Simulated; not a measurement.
# RbGdS2, PBE +U with spin-orbit coupling: a self-consistent calculation at fixed positions

Program: an electronic-structure code (development build), plane waves with its own PAW datasets. The cell is a known structure type with other elements put in, at an estimated volume. It was generated, and needn't be a real material.

## Input

Lengths are in Å, energies in eV and positions fractional. Keys for the starting density, mixing and convergence are left out.

```yaml
crystal:
  lattice:
    - [2.045173, 3.542341, 0.0]
    - [-2.045173, 3.542341, 0.0]
    - [-2.045173, 1.180777, 7.465427]
  atoms:
    - { symbol: Rb, position: [0.0, 0.0, 0.0] }
    - { symbol: Gd, position: [0.5, 0.0, 0.5], spin: 7, spin_axis: [0.5, 0.86603, 0.0] }
    - { symbol: S, position: [0.23407, 0.53186, 0.70221] }
    - { symbol: S, position: [0.76593, 0.46814, 0.29779] }
kpoints:
  mp_grid: { grid: [5, 5, 3], shift: [0.0, 0.5, 0.5] }
magnetization:
  noncollinear: true
  spin_orbit: true
scf:
  occupations: { method: cold, width: 0.0703 }
hamiltonian:
  pseudopotentials: { kind: paw_fr }
  xc: pbe
  hubbard:
    projectors: all-electron-ortho-atomic
    sites: [{ species: Gd, l: f, u: 7.6, j: 0.95 }]
basis:
  ecutwfc: 420
```

## Result

- Free energy: -14421.6574 eV per cell, -3605.4144 eV per atom (its zero depends on the PAW datasets)
- Energy extrapolated to zero smearing: -14421.6574 eV per cell
- Valence electrons: 39
- k-points at the start of the run: 38
- Spin: spinor wavefunctions
- Total spin moment of the cell: about (3.4, 5.9, 0.0) μB

Electrons near each atom are the smooth valence density's integral over a sphere (radii in Å: Rb 1.40, Gd 1.40, S 1.32). The spheres may overlap, only waves up to 11 Å⁻¹ are summed, and the values aren't ionic charges. The spin moments are the program's own, under a smooth weight round each atom that overlaps its neighbours', so an atom can show some of a neighbour's spin and they needn't add up to the total.

| Atom | Electrons | Spin moment (x, y, z), μB |
|---|---|---|
| Rb 1 | 7.50 | 0.00, 0.00, 0.00 |
| Gd 2 | 15.62 | 3.28, 5.68, 0.00 |
| S 3 | 5.39 | -0.01, -0.02, 0.00 |
| S 4 | 5.39 | -0.01, -0.02, 0.00 |

Eigenvalues of the Hubbard occupation matrices (spin and orbital together):

- Gd 2 4f: 0.00 0.00 0.00 0.00 0.01 0.01 0.01 1.00 1.00 1.00 1.00 1.00 1.00 1.00

Long-wave Fourier components of the smooth valence density, as its integral over the cell times exp(-iG·r), in electrons:

| h k l | d, Å | Re | Im |
|---|---|---|---|
| 0 0 1 | 7.465 | -11.5 | 0.00 |
| 0 0 2 | 3.733 | 11.4 | 0.00 |
| 0 1 1 | 3.499 | -5.94 | 0.00 |
| 1 0 0 | 3.499 | -5.94 | 0.00 |
| 1 1 0 | 3.499 | -5.94 | 0.00 |
| 0 1 0 | 3.377 | 9.80 | 0.00 |
| 1 0 -1 | 3.377 | 9.80 | 0.00 |
| 1 1 1 | 3.377 | 9.80 | 0.00 |
| 0 1 2 | 2.994 | 19.5 | 0.00 |
| 1 0 1 | 2.994 | 19.5 | 0.00 |
| 1 1 -1 | 2.994 | 19.5 | 0.00 |
| 0 1 -1 | 2.779 | -3.70 | 0.00 |
| 1 0 -2 | 2.779 | -3.70 | 0.00 |
| 1 1 2 | 2.779 | -3.70 | 0.00 |

This state isn't known to be the ground state.
